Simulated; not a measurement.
# Ni4C4O12, PBE +U: a self-consistent calculation at fixed positions

Program: an electronic-structure code (development build), plane waves with its own PAW datasets. The cell is a known structure type with other elements put in, at an estimated volume. It was generated, and needn't be a real material.

## Input

Lengths are in Å, energies in eV and positions fractional. Keys for the starting density, mixing and convergence are left out.

```yaml
crystal:
  lattice:
    - [2.22408729, 3.85223014, 0.0]
    - [-2.22408729, 3.85223014, 0.0]
    - [0.0, -5.13630088, 9.82255791]
  atoms:
    - { symbol: Ni, position: [0.0, 0.0, 0.0] }
    - { symbol: Ni, position: [0.0, 0.0, 0.5] }
    - { symbol: Ni, position: [0.5, 0.5, 0.25] }
    - { symbol: Ni, position: [0.5, 0.5, 0.75] }
    - { symbol: C, position: [0.25, 0.25, 0.375] }
    - { symbol: C, position: [0.25, 0.25, 0.875] }
    - { symbol: C, position: [0.75, 0.75, 0.125] }
    - { symbol: C, position: [0.75, 0.75, 0.625] }
    - { symbol: O, position: [0.5114, 0.9886, 0.375] }
    - { symbol: O, position: [0.5114, 0.9886, 0.875] }
    - { symbol: O, position: [0.25, 0.5114, 0.375] }
    - { symbol: O, position: [0.25, 0.5114, 0.875] }
    - { symbol: O, position: [0.9886, 0.25, 0.375] }
    - { symbol: O, position: [0.9886, 0.25, 0.875] }
    - { symbol: O, position: [0.4886, 0.0114, 0.125] }
    - { symbol: O, position: [0.4886, 0.0114, 0.625] }
    - { symbol: O, position: [0.75, 0.4886, 0.125] }
    - { symbol: O, position: [0.75, 0.4886, 0.625] }
    - { symbol: O, position: [0.0114, 0.75, 0.125] }
    - { symbol: O, position: [0.0114, 0.75, 0.625] }
kpoints:
  mp_grid: { grid: [5, 5, 2], shift: [0.5, 0.5, 0.5] }
magnetization:
  spin_polarized: true
scf:
  occupations: { method: fermi_dirac }
hamiltonian:
  pseudopotentials: { kind: paw }
  xc: pbe
  hubbard:
    projectors: atomic
    sites: [{ species: Ni, l: d, u: 4.37, j: 0.66 }]
basis:
  ecutwfc: 420
```

## Result

- Free energy: -31153.3418 eV per cell, -1557.6671 eV per atom (its zero depends on the PAW datasets)
- Energy extrapolated to zero smearing: -31153.3418 eV per cell
- Valence electrons: 160
- k-points at the start of the run: 25 (the crystal's symmetry wasn't imposed)
- Spin: collinear
- Total spin moment of the cell: about 0.0 μB

Electrons near each atom are the smooth valence density's integral over a sphere (radii in Å: Ni 1.38, C 1.06, O 0.95). The spheres may overlap, only waves up to 11 Å⁻¹ are summed, and the values aren't ionic charges. The spin moments are the program's own, from other spheres that don't overlap.

| Atom | Electrons | Spin moment, μB |
|---|---|---|
| Ni 1 | 17.52 | -1.67 |
| Ni 2 | 17.52 | -1.67 |
| Ni 3 | 17.52 | 1.67 |
| Ni 4 | 17.52 | 1.67 |
| C 5 | 7.75 | 0.00 |
| C 6 | 7.75 | 0.00 |
| C 7 | 7.75 | 0.00 |
| C 8 | 7.75 | 0.00 |
| O 9 | 6.25 | 0.00 |
| O 10 | 6.25 | 0.00 |
| O 11 | 6.25 | 0.00 |
| O 12 | 6.25 | 0.00 |
| O 13 | 6.25 | 0.00 |
| O 14 | 6.25 | 0.00 |
| O 15 | 6.25 | 0.00 |
| O 16 | 6.25 | 0.00 |
| O 17 | 6.25 | 0.00 |
| O 18 | 6.25 | 0.00 |
| O 19 | 6.25 | 0.00 |
| O 20 | 6.25 | 0.00 |

Long-wave Fourier components of the smooth valence density, as its integral over the cell times exp(-iG·r), in electrons:

| h k l | d, Å | Re | Im |
|---|---|---|---|
| 1 1 0 | 3.414 | 31.1 | 0.00 |
| 0 1 -2 | 3.414 | 31.1 | 0.00 |
| 1 0 -2 | 3.414 | 31.1 | 0.00 |
| 0 1 2 | 2.662 | 71.8 | 0.00 |
| 1 0 2 | 2.662 | 71.8 | 0.00 |
| 1 1 -4 | 2.662 | 71.8 | 0.00 |
| 0 0 4 | 2.456 | -4.72 | 0.00 |
| 1 -1 0 | 2.224 | 35.0 | 0.00 |
| 1 2 -2 | 2.224 | 35.0 | 0.00 |
| 2 1 -2 | 2.224 | 35.0 | 0.00 |
| 1 -1 2 | 2.026 | -26.7 | 0.00 |
| 1 -1 -2 | 2.026 | 26.7 | 0.00 |
| 1 2 0 | 2.026 | -26.7 | 0.00 |
| 2 1 0 | 2.026 | 26.7 | 0.00 |

This state isn't known to be the ground state.
